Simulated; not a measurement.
# Sc2Au2Si2, PBE: a self-consistent calculation at fixed positions

Program: an electronic-structure code (development build), plane waves with its own PAW datasets. The cell matches entry 1510292 of the Crystallography Open Database, at 0.997 times its volume per atom.

## Input

Lengths are in Å, energies in eV and positions fractional. Keys for the starting density, mixing and convergence are left out.

```yaml
crystal:
  lattice:
    - [4.20779, 0.0, 0.0]
    - [-2.103895, 3.644054, 0.0]
    - [0.0, 0.0, 6.796201]
  atoms:
    - { symbol: Sc, position: [0.0, 0.0, 0.5] }
    - { symbol: Au, position: [0.6667, 0.3333, 0.2158] }
    - { symbol: Au, position: [0.6666, 0.3333, 0.7842] }
    - { symbol: Sc, position: [0.0, 0.0, 0.0] }
    - { symbol: Si, position: [0.3333, 0.6667, 0.297] }
    - { symbol: Si, position: [0.3334, 0.6667, 0.703] }
kpoints:
  mp_grid: { grid: [5, 5, 3], shift: [0.0, 0.0, 0.5] }
magnetization:
  spin_polarized: false
scf:
  occupations: { method: fermi_dirac }
  lower_state_search: "off"
hamiltonian:
  pseudopotentials: { kind: paw }
  xc: pbe
basis:
  ecutwfc: 420
```

## Result

- Free energy: -31846.4563 eV per cell, -5307.7427 eV per atom (its zero depends on the PAW datasets)
- Energy extrapolated to zero smearing: -31846.4355 eV per cell
- Valence electrons: 68
- k-points at the start of the run: 24
- Spin: not polarised

Electrons near each atom are the smooth valence density's integral over a sphere (radii in Å: Sc 1.40, Au 1.40, Si 1.40). The spheres may overlap, only waves up to 11 Å⁻¹ are summed, and the values aren't ionic charges.

| Atom | Electrons |
|---|---|
| Sc 1 | 9.64 |
| Au 2 | 18.14 |
| Au 3 | 18.14 |
| Sc 4 | 9.58 |
| Si 5 | 3.59 |
| Si 6 | 3.59 |

Long-wave Fourier components of the smooth valence density, as its integral over the cell times exp(-iG·r), in electrons:

| h k l | d, Å | Re | Im |
|---|---|---|---|
| 0 0 1 | 6.796 | 5.47 | 0.00 |
| 0 1 0 | 3.644 | -0.59 | -20.6 |
| 1 0 0 | 3.644 | -0.60 | 20.6 |
| 1 -1 0 | 3.644 | -0.60 | -20.6 |
| 0 0 2 | 3.398 | -11.9 | 0.00 |
| 0 1 1 | 3.212 | -2.27 | -5.25 |
| 0 1 -1 | 3.212 | -2.27 | -5.25 |
| 1 0 1 | 3.212 | -2.26 | 5.24 |
| 1 0 -1 | 3.212 | -2.27 | 5.26 |
| 1 -1 1 | 3.212 | -2.26 | -5.24 |
| 1 -1 -1 | 3.212 | -2.27 | -5.26 |
| 0 1 2 | 2.485 | 19.6 | 14.3 |
| 0 1 -2 | 2.485 | 19.6 | 14.3 |
| 1 0 2 | 2.485 | 19.6 | -14.3 |

This state isn't known to be the ground state.
